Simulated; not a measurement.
# Pb4Sb4O8Cl4, a composed functional: a self-consistent calculation at fixed positions

Program: an electronic-structure code (development build), plane waves with its own PAW datasets. The cell is disordered. It was generated, and needn't be a real material.

## Input

Lengths are in Å, energies in eV and positions fractional. Keys for the starting density, mixing and convergence are left out.

```yaml
crystal:
  lattice:
    - [8.825287, -1.024598, -0.323234]
    - [0.575515, 6.786671, -1.477833]
    - [-0.695841, -0.598513, 6.968266]
  atoms:
    - { symbol: Pb, position: [0.351057, 0.419583, 0.09238] }
    - { symbol: Pb, position: [0.28925, 0.845653, 0.998081] }
    - { symbol: Pb, position: [0.623348, 0.497174, 0.460832] }
    - { symbol: Pb, position: [0.620701, 0.003397, 0.367401] }
    - { symbol: Sb, position: [0.836238, 0.406679, 0.105922] }
    - { symbol: Sb, position: [0.61344, 0.671563, 0.932046] }
    - { symbol: Sb, position: [0.124889, 0.356311, 0.684919] }
    - { symbol: Sb, position: [0.942159, 0.866935, 0.166853] }
    - { symbol: O, position: [0.513239, 0.855566, 0.643516] }
    - { symbol: O, position: [0.288962, 0.606677, 0.559624] }
    - { symbol: O, position: [0.85088, 0.499771, 0.764753] }
    - { symbol: O, position: [0.9118, 0.051376, 0.553232] }
    - { symbol: O, position: [0.115179, 0.490176, 0.309128] }
    - { symbol: O, position: [0.816596, 0.009764, 0.874865] }
    - { symbol: O, position: [0.006652, 0.748234, 0.786055] }
    - { symbol: O, position: [0.874603, 0.29331, 0.432535] }
    - { symbol: Cl, position: [0.573342, 0.113643, 0.959279] }
    - { symbol: Cl, position: [0.072371, 0.145916, 0.974901] }
    - { symbol: Cl, position: [0.320909, 0.184709, 0.381331] }
    - { symbol: Cl, position: [0.25838, 0.95961, 0.615363] }
kpoints:
  mp_grid: { grid: [2, 3, 3], shift: [0.5, 0.5, 0.5] }
magnetization:
  spin_polarized: false
scf:
  occupations: { method: fermi_dirac }
  lower_state_search: "off"
hamiltonian:
  pseudopotentials: { kind: paw }
  xc: { exchange: r2scan, correlation: pbesol }
basis:
  ecutwfc: 500
```

## Result

- Free energy: -82650.7295 eV per cell, -4132.5365 eV per atom (its zero depends on the PAW datasets)
- Energy extrapolated to zero smearing: -82650.5097 eV per cell
- Valence electrons: 192
- k-points at the start of the run: 9
- Spin: not polarised

Electrons near each atom are the smooth valence density's integral over a sphere (radii in Å: Pb 1.40, Sb 1.40, O 0.95, Cl 1.28). The spheres may overlap, only waves up to 11 Å⁻¹ are summed, and the values aren't ionic charges.

| Atom | Electrons |
|---|---|
| Pb 1 | 11.84 |
| Pb 2 | 11.79 |
| Pb 3 | 11.80 |
| Pb 4 | 11.78 |
| Sb 5 | 12.69 |
| Sb 6 | 12.87 |
| Sb 7 | 12.52 |
| Sb 8 | 12.65 |
| O 9 | 5.37 |
| O 10 | 5.30 |
| O 11 | 5.35 |
| O 12 | 5.31 |
| O 13 | 5.31 |
| O 14 | 5.32 |
| O 15 | 5.29 |
| O 16 | 5.37 |
| Cl 17 | 6.18 |
| Cl 18 | 6.20 |
| Cl 19 | 6.23 |
| Cl 20 | 6.11 |

Long-wave Fourier components of the smooth valence density, as its integral over the cell times exp(-iG·r), in electrons:

| h k l | d, Å | Re | Im |
|---|---|---|---|
| 1 0 0 | 8.803 | 5.18 | 6.80 |
| 0 0 1 | 6.638 | 12.8 | -1.54 |
| 0 1 0 | 6.632 | -6.22 | 0.31 |
| 1 0 -1 | 5.690 | -4.73 | -2.28 |
| 0 1 -1 | 5.634 | 10.7 | 13.9 |
| 1 -1 0 | 5.467 | 1.44 | 13.1 |
| 1 1 0 | 5.143 | -2.52 | -11.5 |
| 1 0 1 | 4.981 | 11.9 | 6.18 |
| 1 1 -1 | 4.887 | -12.8 | 4.65 |
| 1 -1 1 | 4.615 | -1.18 | -10.7 |
| 2 0 0 | 4.402 | -4.58 | 0.59 |
| 0 1 1 | 4.104 | -8.67 | 13.5 |
| 2 0 -1 | 3.926 | -14.7 | 15.0 |
| 1 -1 -1 | 3.911 | 16.5 | -9.34 |

This state isn't known to be the ground state.
